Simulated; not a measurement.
# Zn2S2, r2SCAN: a self-consistent calculation at fixed positions

Program: an electronic-structure code (development build), plane waves with its own PAW datasets. The cell is strained, with displaced atoms. It was generated, and needn't be a real material.

## Input

Lengths are in Å, energies in eV and positions fractional. Keys for the starting density, mixing and convergence are left out.

```yaml
crystal:
  lattice:
    - [-2.583503, 5.35168, 2.663733]
    - [2.624574, 0.002761, 2.699281]
    - [2.618903, 2.689324, 0.008432]
  atoms:
    - { symbol: Zn, position: [0.002452, 0.008372, 0.981828] }
    - { symbol: Zn, position: [0.494686, 0.505673, 0.99677] }
    - { symbol: S, position: [0.120991, 0.376702, 0.246307] }
    - { symbol: S, position: [0.621131, 0.883896, 0.252004] }
kpoints:
  mp_grid: { grid: [3, 6, 6], shift: [0.5, 0.5, 0.5] }
magnetization:
  spin_polarized: false
scf:
  occupations: { method: fermi_dirac }
  lower_state_search: "off"
hamiltonian:
  pseudopotentials: { kind: paw }
  xc: r2scan
basis:
  ecutwfc: 500
```

## Result

- Free energy: -8466.8489 eV per cell, -2116.7122 eV per atom (its zero depends on the PAW datasets)
- Energy extrapolated to zero smearing: -8466.8489 eV per cell
- Valence electrons: 36
- k-points at the start of the run: 54
- Spin: not polarised

Electrons near each atom are the smooth valence density's integral over a sphere (radii in Å: Zn 1.40, S 1.32). The spheres may overlap, only waves up to 11 Å⁻¹ are summed, and the values aren't ionic charges.

| Atom | Electrons |
|---|---|
| Zn 1 | 11.59 |
| Zn 2 | 11.59 |
| S 3 | 5.54 |
| S 4 | 5.50 |

Long-wave Fourier components of the smooth valence density, as its integral over the cell times exp(-iG·r), in electrons:

| h k l | d, Å | Re | Im |
|---|---|---|---|
| 1 0 0 | 6.102 | 0.00 | -0.51 |
| 0 1 0 | 3.241 | 0.09 | -0.25 |
| 1 0 1 | 3.232 | 0.04 | 0.32 |
| 0 1 1 | 3.177 | -0.19 | 0.50 |
| 1 1 1 | 3.083 | 17.1 | 6.14 |
| 1 -1 0 | 3.078 | 16.7 | 6.47 |
| 0 0 1 | 3.070 | 17.0 | -4.41 |
| 2 0 0 | 3.051 | 17.2 | -5.18 |
| 1 1 0 | 2.686 | 11.5 | -0.52 |
| 2 0 1 | 2.682 | 11.5 | 1.12 |
| 1 -1 -1 | 2.611 | 11.6 | -0.43 |
| 2 1 1 | 2.461 | -0.09 | -0.06 |
| 2 -1 0 | 2.429 | 0.10 | -0.65 |
| 1 0 -1 | 2.424 | -0.01 | -1.10 |

This state isn't known to be the ground state.
